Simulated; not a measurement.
# Li2Er, revPBE: a self-consistent calculation at fixed positions

Program: an electronic-structure code (development build), plane waves with its own PAW datasets. The cell is a known structure type with other elements put in, at an estimated volume. It was generated, and needn't be a real material.

## Input

Lengths are in Å, energies in eV and positions fractional. Keys for the starting density, mixing and convergence are left out.

```yaml
crystal:
  lattice:
    - [0.0, 3.11916, 3.11916]
    - [3.11916, 0.0, 3.11916]
    - [3.11916, 3.11916, 0.0]
  atoms:
    - { symbol: Li, position: [0.25, 0.25, 0.25] }
    - { symbol: Li, position: [0.75, 0.75, 0.75] }
    - { symbol: Er, position: [0.0, 0.0, 0.0] }
kpoints:
  mp_grid: { grid: [5, 5, 5], shift: [0.0, 0.0, 0.0] }
magnetization:
  spin_polarized: false
scf:
  occupations: { method: gaussian, width: 0.215 }
  lower_state_search: "off"
hamiltonian:
  pseudopotentials: { kind: paw }
  xc: revpbe
basis:
  ecutwfc: 420
```

## Result

- Free energy: -12502.0175 eV per cell, -4167.3392 eV per atom (its zero depends on the PAW datasets)
- Energy extrapolated to zero smearing: -12501.7719 eV per cell
- Valence electrons: 28
- k-points at the start of the run: 10
- Spin: not polarised

Electrons near each atom are the smooth valence density's integral over a sphere (radii in Å: Li 1.40, Er 1.40). The spheres may overlap, only waves up to 11 Å⁻¹ are summed, and the values aren't ionic charges.

| Atom | Electrons |
|---|---|
| Li 1 | 2.85 |
| Li 2 | 2.85 |
| Er 3 | 20.11 |

Long-wave Fourier components of the smooth valence density, as its integral over the cell times exp(-iG·r), in electrons:

| h k l | d, Å | Re | Im |
|---|---|---|---|
| 0 0 1 | 3.602 | 16.0 | 0.00 |
| 0 1 0 | 3.602 | 16.0 | 0.00 |
| 1 0 0 | 3.602 | 16.0 | 0.00 |
| 1 1 1 | 3.602 | 16.0 | 0.00 |
| 0 1 1 | 3.119 | 11.3 | 0.00 |
| 1 0 1 | 3.119 | 11.3 | 0.00 |
| 1 1 0 | 3.119 | 11.3 | 0.00 |
| 0 1 -1 | 2.206 | 14.6 | 0.00 |
| 1 0 -1 | 2.206 | 14.6 | 0.00 |
| 1 1 2 | 2.206 | 14.6 | 0.00 |
| 1 2 1 | 2.206 | 14.6 | 0.00 |
| 1 -1 0 | 2.206 | 14.6 | 0.00 |
| 2 1 1 | 2.206 | 14.6 | 0.00 |
| 0 1 2 | 1.881 | 9.61 | 0.00 |

This state isn't known to be the ground state.
